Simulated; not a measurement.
# F6CdTi, BLYP: a self-consistent calculation at fixed positions

Program: an electronic-structure code (development build), plane waves with its own PAW datasets. The cell is strained, with displaced atoms. It was generated, and needn't be a real material.

## Input

Lengths are in Å, energies in eV and positions fractional. Keys for the starting density, mixing and convergence are left out.

```yaml
crystal:
  lattice:
    - [5.318944, -0.122045, 0.01375]
    - [-2.765166, 4.604349, 0.001294]
    - [-2.682569, 1.583788, 4.768937]
  atoms:
    - { symbol: F, position: [0.392677, 0.974386, 0.207098] }
    - { symbol: F, position: [0.031546, 0.213444, 0.202659] }
    - { symbol: F, position: [0.779708, 0.603638, 0.211744] }
    - { symbol: F, position: [0.621488, 0.033454, 0.789093] }
    - { symbol: F, position: [0.951055, 0.785848, 0.789818] }
    - { symbol: F, position: [0.205989, 0.395632, 0.78082] }
    - { symbol: Cd, position: [0.007183, 0.005769, 0.00118] }
    - { symbol: Ti, position: [0.507123, 0.500489, 0.495525] }
kpoints:
  mp_grid: { grid: [4, 4, 4], shift: [0.0, 0.5, 0.5] }
magnetization:
  spin_polarized: false
scf:
  occupations: { method: fermi_dirac }
  lower_state_search: "off"
hamiltonian:
  pseudopotentials: { kind: paw }
  xc: blyp
basis:
  ecutwfc: 420
```

## Result

- Free energy: -15636.3002 eV per cell, -1954.5375 eV per atom (its zero depends on the PAW datasets)
- Energy extrapolated to zero smearing: -15636.2030 eV per cell
- Valence electrons: 74
- k-points at the start of the run: 32
- Spin: not polarised

Electrons near each atom are the smooth valence density's integral over a sphere (radii in Å: F 0.96, Cd 1.40, Ti 1.40). The spheres may overlap, only waves up to 11 Å⁻¹ are summed, and the values aren't ionic charges.

| Atom | Electrons |
|---|---|
| F 1 | 6.71 |
| F 2 | 6.71 |
| F 3 | 6.69 |
| F 4 | 6.71 |
| F 5 | 6.71 |
| F 6 | 6.72 |
| Cd 7 | 20.45 |
| Ti 8 | 9.99 |

Long-wave Fourier components of the smooth valence density, as the integral over the cell of the density times exp(-iG·r), in electrons:

| h k l | d, Å | Re | Im |
|---|---|---|---|
| 0 0 1 | 4.773 | 17.0 | -0.19 |
| 1 -1 -1 | 4.447 | 14.0 | 0.45 |
| 0 1 0 | 4.323 | 12.5 | -0.87 |
| 1 0 0 | 4.298 | 12.8 | 0.88 |
| 1 -1 0 | 3.923 | 23.7 | 0.25 |
| 0 1 1 | 3.840 | 23.0 | -0.68 |
| 1 0 -1 | 3.797 | 23.7 | -1.53 |
| 1 -1 -2 | 2.840 | 21.3 | -1.11 |
| 1 0 1 | 2.809 | 21.5 | 0.21 |
| 0 1 -1 | 2.806 | 22.8 | -0.65 |
| 1 -2 -1 | 2.684 | 4.57 | -0.35 |
| 2 -1 -1 | 2.657 | 5.01 | -1.11 |
| 1 1 0 | 2.579 | 4.14 | -1.24 |
| 1 -1 1 | 2.446 | 0.26 | 0.14 |

This state isn't known to be the ground state.
